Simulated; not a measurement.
# V, a composed functional +U: a self-consistent calculation at fixed positions

Program: an electronic-structure code (development build), plane waves with its own PAW datasets. The system is an isolated atom, molecule or cluster in a periodic box.

## Input

Lengths are in Å, energies in eV and positions fractional. Keys for the starting density, mixing and convergence are left out.

```yaml
crystal:
  lattice:
    - [11.792554, 0.0, 0.0]
    - [0.0, 8.517336, 0.0]
    - [0.0, 0.0, 9.538145]
  atoms:
    - { symbol: V, position: [0.660602, 0.274354, 0.002673] }
kpoints:
  mp_grid: { grid: [1, 1, 1], shift: [0.0, 0.0, 0.0] }
magnetization:
  spin_polarized: false
scf:
  occupations: { method: fermi_dirac }
  lower_state_search: "off"
hamiltonian:
  pseudopotentials: { kind: paw }
  xc: { exchange: rpbe, correlation: lyp }
  hubbard:
    projectors: atomic
    sites: [{ species: V, l: d, u: 7.19, j: 0.94 }]
basis:
  ecutwfc: 420
```

## Result

- Free energy: -2904.6326 eV per cell, -2904.6326 eV per atom (its zero depends on the PAW datasets)
- Energy extrapolated to zero smearing: -2904.3264 eV per cell
- Valence electrons: 13
- k-points at the start of the run: 1
- Spin: not polarised

Electrons near each atom are the smooth valence density's integral over a sphere (radii in Å: V 1.40). The spheres may overlap, only waves up to 11 Å⁻¹ are summed, and the values aren't ionic charges.

| Atom | Electrons |
|---|---|
| V 1 | 11.33 |

Eigenvalues of the Hubbard occupation matrices (for one spin):

- V 1 3d: 0.30 0.30 0.30 0.30 0.30

Long-wave Fourier components of the smooth valence density, as its integral over the cell times exp(-iG·r), in electrons:

| h k l | d, Å | Re | Im |
|---|---|---|---|
| 1 0 0 | 11.793 | -6.63 | 10.5 |
| 0 0 1 | 9.538 | 12.2 | -0.20 |
| 0 1 0 | 8.517 | -1.82 | -11.8 |
| 1 0 1 | 7.416 | -6.07 | 10.0 |
| 1 0 -1 | 7.416 | -6.40 | 9.80 |
| 1 1 0 | 6.905 | 10.6 | 4.58 |
| 1 -1 0 | 6.905 | -8.71 | -7.55 |
| 0 1 1 | 6.353 | -1.91 | -11.1 |
| 0 1 -1 | 6.353 | -1.54 | -11.2 |
| 2 0 0 | 5.896 | -4.80 | -10.0 |
| 1 1 1 | 5.593 | 10.1 | 4.17 |
| 1 1 -1 | 5.593 | 9.95 | 4.51 |
| 1 -1 1 | 5.593 | -8.37 | -7.02 |
| 1 -1 -1 | 5.593 | -8.13 | -7.30 |

A later search on this cell and these settings reached a state 5901 meV per atom lower, so the state above isn't the ground state.
